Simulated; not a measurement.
# F6MnNaCs2, a composed functional: a self-consistent calculation at fixed positions

Program: an electronic-structure code (development build), plane waves with its own PAW datasets. The cell is a crystal's, with a point defect. It was generated, and needn't be a real material.

## Input

Lengths are in Å, energies in eV and positions fractional. Keys for the starting density, mixing and convergence are left out.

```yaml
crystal:
  lattice:
    - [-0.003818, 4.279724, 4.281388]
    - [4.27992, -0.003336, 4.280906]
    - [4.279984, 4.279306, -0.0034]
  atoms:
    - { symbol: F, position: [0.806804, 0.206498, 0.224485] }
    - { symbol: F, position: [0.238082, 0.780843, 0.220509] }
    - { symbol: F, position: [0.224546, 0.769242, 0.789782] }
    - { symbol: F, position: [0.786253, 0.227657, 0.768612] }
    - { symbol: Mn, position: [0.201142, 0.181733, 0.82199] }
    - { symbol: F, position: [0.794794, 0.776927, 0.213777] }
    - { symbol: Na, position: [0.511926, 0.497618, 0.485761] }
    - { symbol: F, position: [0.007524, 0.985171, 0.00803] }
    - { symbol: Cs, position: [0.238273, 0.243439, 0.271022] }
    - { symbol: Cs, position: [0.736329, 0.772126, 0.749334] }
kpoints:
  mp_grid: { grid: [4, 4, 4], shift: [0.5, 0.5, 0.5] }
magnetization:
  spin_polarized: false
scf:
  occupations: { method: fermi_dirac, width: 0.0358 }
  lower_state_search: "off"
hamiltonian:
  pseudopotentials: { kind: paw }
  xc:
    exchange: { pbe: { weight: 1.0, kappa: 0.477, mu: 0.13 } }
    correlation: pbe
total_charge: -1
basis:
  ecutwfc: 420
```

## Result

- Free energy: -21271.4297 eV per cell, -2127.1430 eV per atom (its zero depends on the PAW datasets)
- Energy extrapolated to zero smearing: -21271.3967 eV per cell
- Valence electrons: 85
- k-points at the start of the run: 32
- Spin: not polarised

Electrons near each atom are the smooth valence density's integral over a sphere (radii in Å: F 0.96, Mn 1.40, Na 1.40, Cs 1.40). The spheres may overlap, only waves up to 11 Å⁻¹ are summed, and the values aren't ionic charges.

| Atom | Electrons |
|---|---|
| F 1 | 6.67 |
| F 2 | 6.67 |
| F 3 | 6.66 |
| F 4 | 6.66 |
| Mn 5 | 14.95 |
| F 6 | 6.66 |
| Na 7 | 8.43 |
| F 8 | 6.75 |
| Cs 9 | 6.74 |
| Cs 10 | 6.73 |

Long-wave Fourier components of the smooth valence density, as its integral over the cell times exp(-iG·r), in electrons:

| h k l | d, Å | Re | Im |
|---|---|---|---|
| 1 0 0 | 4.946 | 9.40 | -6.04 |
| 0 0 1 | 4.946 | 9.41 | 4.08 |
| 0 1 0 | 4.946 | 10.6 | -4.58 |
| 1 1 1 | 4.940 | 6.98 | -6.31 |
| 1 1 0 | 4.283 | 13.9 | -7.55 |
| 0 1 1 | 4.282 | 23.0 | 1.99 |
| 1 0 1 | 4.281 | 22.2 | -4.02 |
| 1 0 -1 | 3.030 | 6.54 | -5.46 |
| 0 1 -1 | 3.029 | 6.59 | -3.66 |
| 1 -1 0 | 3.029 | 13.3 | -0.21 |
| 2 1 1 | 3.027 | 4.74 | -3.78 |
| 1 2 1 | 3.027 | 5.50 | -5.69 |
| 1 1 2 | 3.026 | 12.7 | -0.24 |
| 1 1 -1 | 2.583 | -8.40 | 0.86 |

This state isn't known to be the ground state.
